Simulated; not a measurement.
# PdCs2I6, r2SCAN: a self-consistent calculation at fixed positions

Program: an electronic-structure code (development build), plane waves with its own PAW datasets. The cell is a slab in vacuum. It was generated, and needn't be a real material.

## Input

Lengths are in Å, energies in eV and positions fractional. Keys for the starting density, mixing and convergence are left out.

```yaml
crystal:
  lattice:
    - [8.095828, 0.0, 0.0]
    - [3.90283, -6.944992, 0.0]
    - [0.0, 0.0, 20.42664547]
  atoms:
    - { symbol: Pd, position: [0.184045, 0.144751, 0.49897463] }
    - { symbol: Cs, position: [0.512455, 0.473062, 0.58387685] }
    - { symbol: Cs, position: [0.847272, 0.81834, 0.41612315] }
    - { symbol: I, position: [0.326696, 0.312718, 0.42560322] }
    - { symbol: I, position: [0.499716, 0.987953, 0.58188437] }
    - { symbol: I, position: [0.017345, 0.991531, 0.5813831] }
    - { symbol: I, position: [0.854784, 0.312942, 0.42451431] }
    - { symbol: I, position: [0.021408, 0.457902, 0.58297469] }
    - { symbol: I, position: [0.338244, 0.834422, 0.42027169] }
kpoints:
  mp_grid: { grid: [3, 3, 1], shift: [0.5, 0.5, 0.0] }
magnetization:
  spin_polarized: false
scf:
  occupations: { method: fermi_dirac }
  lower_state_search: "off"
hamiltonian:
  pseudopotentials: { kind: paw }
  xc: r2scan
efield:
  axis: 3
  dipole_correction: true
basis:
  ecutwfc: 500
```

## Result

- Free energy: -63533.4750 eV per cell, -7059.2750 eV per atom (its zero depends on the PAW datasets)
- Energy extrapolated to zero smearing: -63533.4490 eV per cell
- Valence electrons: 138
- k-points at the start of the run: 5
- Spin: not polarised

Electrons near each atom are the smooth valence density's integral over a sphere (radii in Å: Pd 1.40, Cs 1.40, I 1.40). The spheres may overlap, only waves up to 11 Å⁻¹ are summed, and the values aren't ionic charges.

| Atom | Electrons |
|---|---|
| Pd 1 | 17.18 |
| Cs 2 | 6.68 |
| Cs 3 | 6.67 |
| I 4 | 15.09 |
| I 5 | 15.05 |
| I 6 | 15.06 |
| I 7 | 15.06 |
| I 8 | 15.05 |
| I 9 | 15.07 |

Long-wave Fourier components of the smooth valence density, as its integral over the cell times exp(-iG·r), in electrons:

| h k l | d, Å | Re | Im |
|---|---|---|---|
| 0 0 1 | 20.427 | -121 | 1.44 |
| 0 0 2 | 10.213 | 77.8 | -1.64 |
| 1 0 0 | 7.058 | 13.0 | -27.0 |
| 0 1 0 | 6.945 | 17.8 | -24.8 |
| 1 1 0 | 6.931 | -14.6 | -26.9 |
| 0 0 3 | 6.809 | -23.1 | 0.10 |
| 1 0 1 | 6.671 | -14.4 | 30.0 |
| 1 0 -1 | 6.671 | -9.49 | 20.6 |
| 0 1 1 | 6.575 | -18.3 | 27.8 |
| 0 1 -1 | 6.575 | -14.7 | 19.2 |
| 1 1 1 | 6.563 | 10.8 | 20.3 |
| 1 1 -1 | 6.563 | 16.2 | 29.8 |
| 1 0 2 | 5.806 | 13.8 | -29.0 |
| 1 0 -2 | 5.806 | 4.83 | -12.7 |

This state isn't known to be the ground state.
